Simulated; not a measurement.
# V2Mn2O8, PBE +U: a self-consistent calculation at fixed positions

Program: an electronic-structure code (development build), plane waves with its own PAW datasets. The cell is a known structure type with other elements put in, at an estimated volume. It was generated, and needn't be a real material.

## Input

Lengths are in Å, energies in eV and positions fractional. Keys for the starting density, mixing and convergence are left out.

```yaml
crystal:
  lattice:
    - [4.93224871, 0.0, 0.0]
    - [0.0, 5.53988755, 0.0]
    - [-0.00480168, 0.0, 4.5814974]
  atoms:
    - { symbol: V, position: [0.25, 0.6687, 0.5], spin: 2.0 }
    - { symbol: V, position: [0.75, 0.3313, 0.5], spin: -2.0 }
    - { symbol: Mn, position: [0.25, 0.1824, 0.0], spin: 4.5 }
    - { symbol: Mn, position: [0.75, 0.8176, 0.0], spin: -4.5 }
    - { symbol: O, position: [0.919, 0.116, 0.767], spin: 0.0 }
    - { symbol: O, position: [0.581, 0.116, 0.233], spin: 0.0 }
    - { symbol: O, position: [0.081, 0.884, 0.233], spin: 0.0 }
    - { symbol: O, position: [0.419, 0.884, 0.767], spin: 0.0 }
    - { symbol: O, position: [0.418, 0.384, 0.738], spin: 0.0 }
    - { symbol: O, position: [0.082, 0.384, 0.262], spin: 0.0 }
    - { symbol: O, position: [0.582, 0.616, 0.262], spin: 0.0 }
    - { symbol: O, position: [0.918, 0.616, 0.738], spin: 0.0 }
kpoints:
  mp_grid: { grid: [4, 3, 4], shift: [0.0, 0.5, 0.0] }
magnetization:
  spin_polarized: true
scf:
  occupations: { method: methfessel_paxton, width: 0.1106 }
hamiltonian:
  pseudopotentials: { kind: paw }
  xc: pbe
  hubbard:
    projectors: atomic
    sites:
      - { species: Mn, l: d, u_eff: 5.06 }
      - { species: V, l: d, u_eff: 4.79 }
basis:
  ecutwfc: 420
```

## Result

- Free energy: -18148.2171 eV per cell, -1512.3514 eV per atom (its zero depends on the PAW datasets)
- Energy extrapolated to zero smearing: -18148.2171 eV per cell
- Valence electrons: 104
- k-points at the start of the run: 26 (the crystal's symmetry wasn't imposed)
- Spin: collinear
- Total spin moment of the cell: about -8.0 μB

Electrons near each atom are the smooth valence density's integral over a sphere (radii in Å: V 1.40, Mn 1.40, O 0.95). The spheres may overlap, only waves up to 11 Å⁻¹ are summed, and the values aren't ionic charges. The spin moments are the program's own, from other spheres that don't overlap.

| Atom | Electrons | Spin moment, μB |
|---|---|---|
| V 1 | 12.83 | -1.05 |
| V 2 | 12.83 | -1.05 |
| Mn 3 | 15.18 | -3.12 |
| Mn 4 | 15.18 | -3.12 |
| O 5 | 5.64 | 0.31 |
| O 6 | 5.64 | 0.32 |
| O 7 | 5.64 | 0.32 |
| O 8 | 5.64 | 0.31 |
| O 9 | 5.70 | 0.22 |
| O 10 | 5.70 | 0.22 |
| O 11 | 5.70 | 0.22 |
| O 12 | 5.70 | 0.22 |

Long-wave Fourier components of the smooth valence density, as the integral over the cell of the density times exp(-iG·r), in electrons:

| h k l | d, Å | Re | Im |
|---|---|---|---|
| 0 0 1 | 4.582 | 4.81 | 0.00 |
| 1 1 0 | 3.684 | -4.57 | -0.01 |
| 1 -1 0 | 3.684 | 4.57 | 0.01 |
| 0 1 1 | 3.531 | 20.5 | -0.04 |
| 0 1 -1 | 3.531 | 20.5 | 0.04 |
| 1 1 -1 | 2.872 | -30.7 | 0.04 |
| 1 -1 -1 | 2.872 | 30.7 | -0.04 |
| 1 1 1 | 2.870 | -30.7 | 0.00 |
| 1 -1 1 | 2.870 | 30.7 | 0.01 |
| 0 2 0 | 2.770 | -17.1 | 0.00 |
| 2 0 0 | 2.466 | -15.9 | 0.01 |
| 1 2 0 | 2.415 | -10.4 | -0.02 |
| 1 -2 0 | 2.415 | 10.4 | 0.02 |
| 0 2 1 | 2.370 | -4.35 | 0.06 |

This state isn't known to be the ground state.
